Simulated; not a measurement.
# LaO6Ba2Ru, r2SCAN: a self-consistent calculation at fixed positions

Program: an electronic-structure code (development build), plane waves with its own PAW datasets. The cell is strained, with displaced atoms. It was generated, and needn't be a real material.

## Input

Lengths are in Å, energies in eV and positions fractional. Keys for the starting density, mixing and convergence are left out.

```yaml
crystal:
  lattice:
    - [3.073377, 2.909164, 4.42499]
    - [3.215934, -3.062004, 4.450502]
    - [6.024211, -0.138727, 0.222284]
  atoms:
    - { symbol: La, position: [0.502305, 0.493333, 0.007309] }
    - { symbol: O, position: [0.202232, 0.755849, 0.298302] }
    - { symbol: O, position: [0.80026, 0.25103, 0.701747] }
    - { symbol: O, position: [0.802327, 0.24147, 0.237548] }
    - { symbol: O, position: [0.203694, 0.758879, 0.75671] }
    - { symbol: Ba, position: [0.749512, 0.735877, 0.258134] }
    - { symbol: Ba, position: [0.247609, 0.260422, 0.741768] }
    - { symbol: Ru, position: [0.993941, 0.0023, 0.497402] }
    - { symbol: O, position: [0.256869, 0.195359, 0.270304] }
    - { symbol: O, position: [0.742151, 0.802946, 0.726652] }
kpoints:
  mp_grid: { grid: [4, 4, 4], shift: [0.0, 0.0, 0.5] }
magnetization:
  spin_polarized: false
scf:
  occupations: { method: gaussian, width: 0.2159 }
  lower_state_search: "off"
hamiltonian:
  pseudopotentials: { kind: paw }
  xc: r2scan
basis:
  ecutwfc: 500
```

## Result

- Free energy: -27505.3825 eV per cell, -2750.5382 eV per atom (its zero depends on the PAW datasets)
- Energy extrapolated to zero smearing: -27505.2792 eV per cell
- Valence electrons: 83
- k-points at the start of the run: 32
- Spin: not polarised

Electrons near each atom are the smooth valence density's integral over a sphere (radii in Å: La 1.40, O 0.95, Ba 1.40, Ru 1.40). The spheres may overlap, only waves up to 11 Å⁻¹ are summed, and the values aren't ionic charges.

| Atom | Electrons |
|---|---|
| La 1 | 8.46 |
| O 2 | 5.70 |
| O 3 | 5.69 |
| O 4 | 5.77 |
| O 5 | 5.71 |
| Ba 6 | 7.34 |
| Ba 7 | 7.34 |
| Ru 8 | 15.93 |
| O 9 | 5.68 |
| O 10 | 5.69 |

Long-wave Fourier components of the smooth valence density, as the integral over the cell of the density times exp(-iG·r), in electrons:

| h k l | d, Å | Re | Im |
|---|---|---|---|
| 1 1 1 | 5.096 | -9.74 | -0.63 |
| 0 1 0 | 4.917 | 8.97 | -0.47 |
| 1 0 0 | 4.901 | 11.8 | 0.47 |
| 0 0 1 | 4.785 | -10.3 | -0.50 |
| 0 1 1 | 4.336 | -18.1 | -0.42 |
| 1 1 0 | 4.319 | 17.6 | -0.37 |
| 1 0 1 | 4.139 | -17.9 | -0.22 |
| 1 2 1 | 3.141 | -13.1 | -0.85 |
| 2 1 1 | 3.056 | -12.3 | -0.46 |
| 1 1 2 | 3.005 | 11.7 | 0.78 |
| 1 0 -1 | 2.985 | -12.1 | -0.20 |
| 1 -1 0 | 2.983 | 11.4 | 0.26 |
| 0 1 -1 | 2.925 | -11.2 | -0.15 |
| 2 2 1 | 2.667 | -2.32 | -0.47 |

This state isn't known to be the ground state.
